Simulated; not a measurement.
# SnReO3, PBEsol with spin-orbit coupling: a self-consistent calculation at fixed positions

Program: an electronic-structure code (development build), plane waves with its own PAW datasets. The cell is a known structure type with other elements put in, at an estimated volume. It was generated, and needn't be a real material.

## Input

Lengths are in Å, energies in eV and positions fractional. Keys for the starting density, mixing and convergence are left out.

```yaml
crystal:
  lattice:
    - [3.846181, 0.0, 0.0]
    - [0.0, 3.846181, 0.0]
    - [0.0, 0.0, 3.846181]
  atoms:
    - { symbol: Sn, position: [0.0, 0.0, 0.0] }
    - { symbol: Re, position: [0.5, 0.5, 0.5], spin: 2, spin_axis: [0.0, 0.0, 1.0] }
    - { symbol: O, position: [0.0, 0.5, 0.5] }
    - { symbol: O, position: [0.5, 0.0, 0.5] }
    - { symbol: O, position: [0.5, 0.5, 0.0] }
kpoints:
  mp_grid: { grid: [5, 5, 5], shift: [0.0, 0.0, 0.0] }
magnetization:
  noncollinear: true
  spin_orbit: true
scf:
  occupations: { method: fermi_dirac, width: 0.0648 }
hamiltonian:
  pseudopotentials: { kind: paw_fr }
  xc: pbesol
basis:
  ecutwfc: 420
```

## Result

- Free energy: -18395.7436 eV per cell, -3679.1487 eV per atom (its zero depends on the PAW datasets)
- Energy extrapolated to zero smearing: -18395.7145 eV per cell
- Valence electrons: 47
- k-points at the start of the run: 18
- Spin: spinor wavefunctions, with every site's spin moment under 0.01 μB

Electrons near each atom are the smooth valence density's integral over a sphere (radii in Å: Sn 1.40, Re 1.40, O 0.95). The spheres may overlap, only waves up to 11 Å⁻¹ are summed, and the values aren't ionic charges.

| Atom | Electrons |
|---|---|
| Sn 1 | 12.01 |
| Re 2 | 14.89 |
| O 3 | 5.80 |
| O 4 | 5.80 |
| O 5 | 5.80 |

Long-wave Fourier components of the smooth valence density, as its integral over the cell times exp(-iG·r), in electrons:

| h k l | d, Å | Re | Im |
|---|---|---|---|
| 0 0 1 | 3.846 | -5.40 | 0.00 |
| 0 1 0 | 3.846 | -5.40 | 0.00 |
| 1 0 0 | 3.846 | -5.40 | 0.00 |
| 0 1 1 | 2.720 | 10.6 | 0.00 |
| 0 1 -1 | 2.720 | 10.6 | 0.00 |
| 1 0 1 | 2.720 | 10.6 | 0.00 |
| 1 0 -1 | 2.720 | 10.6 | 0.00 |
| 1 1 0 | 2.720 | 10.6 | 0.00 |
| 1 -1 0 | 2.720 | 10.6 | 0.00 |
| 1 1 1 | 2.221 | 10.8 | 0.00 |
| 1 1 -1 | 2.221 | 10.8 | 0.00 |
| 1 -1 1 | 2.221 | 10.8 | 0.00 |
| 1 -1 -1 | 2.221 | 10.8 | 0.00 |
| 0 0 2 | 1.923 | 17.7 | 0.00 |

This state isn't known to be the ground state.
